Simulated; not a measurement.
# PrCeO2Pt, PBE +U: a self-consistent calculation at fixed positions

Program: an electronic-structure code (development build), plane waves with its own PAW datasets. The cell is a crystal's, with a point defect. It was generated, and needn't be a real material.

## Input

Lengths are in Å, energies in eV and positions fractional. Keys for the starting density, mixing and convergence are left out.

```yaml
crystal:
  lattice:
    - [-0.052132, 3.861391, -0.020855]
    - [3.785336, -0.052132, -0.110901]
    - [2.042378, 1.937685, -6.159396]
  atoms:
    - { symbol: Pr, position: [0.344216, 0.32643, 0.317832], spin: 2.0 }
    - { symbol: Ce, position: [0.656851, 0.660599, 0.682371], spin: -1.0 }
    - { symbol: O, position: [0.258548, 0.745423, 0.489686] }
    - { symbol: O, position: [0.745626, 0.242846, 0.507793] }
    - { symbol: Pt, position: [0.000441, 0.993465, 0.009773] }
kpoints:
  mp_grid: { grid: [5, 5, 3], shift: [0.0, 0.5, 0.5] }
magnetization:
  spin_polarized: true
scf:
  occupations: { method: gaussian, width: 0.064 }
hamiltonian:
  pseudopotentials: { kind: paw }
  xc: pbe
  hubbard:
    sites:
      - { species: Ce, l: f, u_eff: 5.89 }
      - { species: Pr, l: f, u_eff: 6.82 }
    projectors: all-electron-ortho-atomic
basis:
  ecutwfc: 420
```

## Result

- Free energy: -27172.2460 eV per cell, -5434.4492 eV per atom (its zero depends on the PAW datasets)
- Energy extrapolated to zero smearing: -27172.2460 eV per cell
- Valence electrons: 55
- k-points at the start of the run: 38
- Spin: collinear
- Total spin moment of the cell: about 1.0 μB

Electrons near each atom are the smooth valence density's integral over a sphere (radii in Å: Pr 1.40, Ce 1.40, O 0.95, Pt 1.40). The spheres may overlap, only waves up to 11 Å⁻¹ are summed, and the values aren't ionic charges. The spin moments are the program's own, from other spheres that don't overlap.

| Atom | Electrons | Spin moment, μB |
|---|---|---|
| Pr 1 | 10.72 | 1.80 |
| Ce 2 | 9.65 | -0.88 |
| O 3 | 5.87 | -0.01 |
| O 4 | 5.87 | 0.00 |
| Pt 5 | 16.91 | -0.01 |

Long-wave Fourier components of the smooth valence density, as its integral over the cell times exp(-iG·r), in electrons:

| h k l | d, Å | Re | Im |
|---|---|---|---|
| 0 0 1 | 6.085 | -3.43 | -1.99 |
| 1 0 1 | 3.692 | 5.61 | 0.05 |
| 0 1 1 | 3.671 | 5.54 | 0.26 |
| 1 0 0 | 3.667 | 5.03 | -0.84 |
| 0 1 0 | 3.551 | 6.30 | -0.62 |
| 0 0 2 | 3.043 | 13.2 | -0.47 |
| 0 1 2 | 2.849 | 18.8 | -0.33 |
| 1 0 2 | 2.813 | 20.1 | -1.20 |
| 1 0 -1 | 2.780 | 20.0 | 0.39 |
| 1 -1 0 | 2.739 | 10.2 | -0.46 |
| 0 1 -1 | 2.688 | 17.7 | 1.24 |
| 1 1 1 | 2.664 | 9.67 | -0.15 |
| 1 -1 -1 | 2.530 | 14.4 | 0.68 |
| 1 1 2 | 2.486 | 14.0 | -1.40 |

This state isn't known to be the ground state. An open f shell has many self-consistent states, and a run often ends in a higher one.
